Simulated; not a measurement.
# BeTe, a composed functional: a self-consistent calculation at fixed positions

Program: an electronic-structure code (development build), plane waves with its own PAW datasets. The cell matches entry 9008838 of the Crystallography Open Database, at 0.972 times its volume per atom.

## Input

Lengths are in Å, energies in eV and positions fractional. Keys for the starting density, mixing and convergence are left out.

```yaml
crystal:
  lattice:
    - [0.0, 2.7438686, 2.7438686]
    - [2.7438686, 0.0, 2.7438686]
    - [2.7438686, 2.7438686, 0.0]
  atoms:
    - { symbol: Be, position: [0.0, 0.0, 0.0] }
    - { symbol: Te, position: [0.25, 0.25, 0.25] }
kpoints:
  mp_grid: { grid: [6, 6, 6], shift: [0.0, 0.0, 0.0] }
magnetization:
  spin_polarized: false
scf:
  occupations: { method: cold, width: 0.0143 }
  lower_state_search: "off"
hamiltonian:
  pseudopotentials: { kind: paw }
  xc: { exchange: { rpbe: 0.51, slater: 0.49 }, correlation: pbe }
basis:
  ecutwfc: 420
```

## Result

- Free energy: -6970.6740 eV per cell, -3485.3370 eV per atom (its zero depends on the PAW datasets)
- Energy extrapolated to zero smearing: -6970.6740 eV per cell
- Valence electrons: 18
- k-points at the start of the run: 16
- Spin: not polarised

Electrons near each atom are the smooth valence density's integral over a sphere (radii in Å: Be 1.31, Te 1.40). The spheres may overlap, only waves up to 11 Å⁻¹ are summed, and the values aren't ionic charges.

| Atom | Electrons |
|---|---|
| Be 1 | 2.11 |
| Te 2 | 14.33 |

Long-wave Fourier components of the smooth valence density, as its integral over the cell times exp(-iG·r), in electrons:

| h k l | d, Å | Re | Im |
|---|---|---|---|
| 0 0 1 | 3.168 | 0.66 | -9.85 |
| 0 1 0 | 3.168 | 0.66 | -9.85 |
| 1 0 0 | 3.168 | 0.66 | -9.85 |
| 1 1 1 | 3.168 | 0.66 | 9.85 |
| 0 1 1 | 2.744 | -8.24 | 0.00 |
| 1 0 1 | 2.744 | -8.24 | 0.00 |
| 1 1 0 | 2.744 | -8.24 | 0.00 |
| 0 1 -1 | 1.940 | 5.74 | 0.00 |
| 1 0 -1 | 1.940 | 5.74 | 0.00 |
| 1 1 2 | 1.940 | 5.74 | 0.00 |
| 1 2 1 | 1.940 | 5.74 | 0.00 |
| 1 -1 0 | 1.940 | 5.74 | 0.00 |
| 2 1 1 | 1.940 | 5.74 | 0.00 |
| 0 1 2 | 1.655 | -0.10 | 4.46 |

This state isn't known to be the ground state.
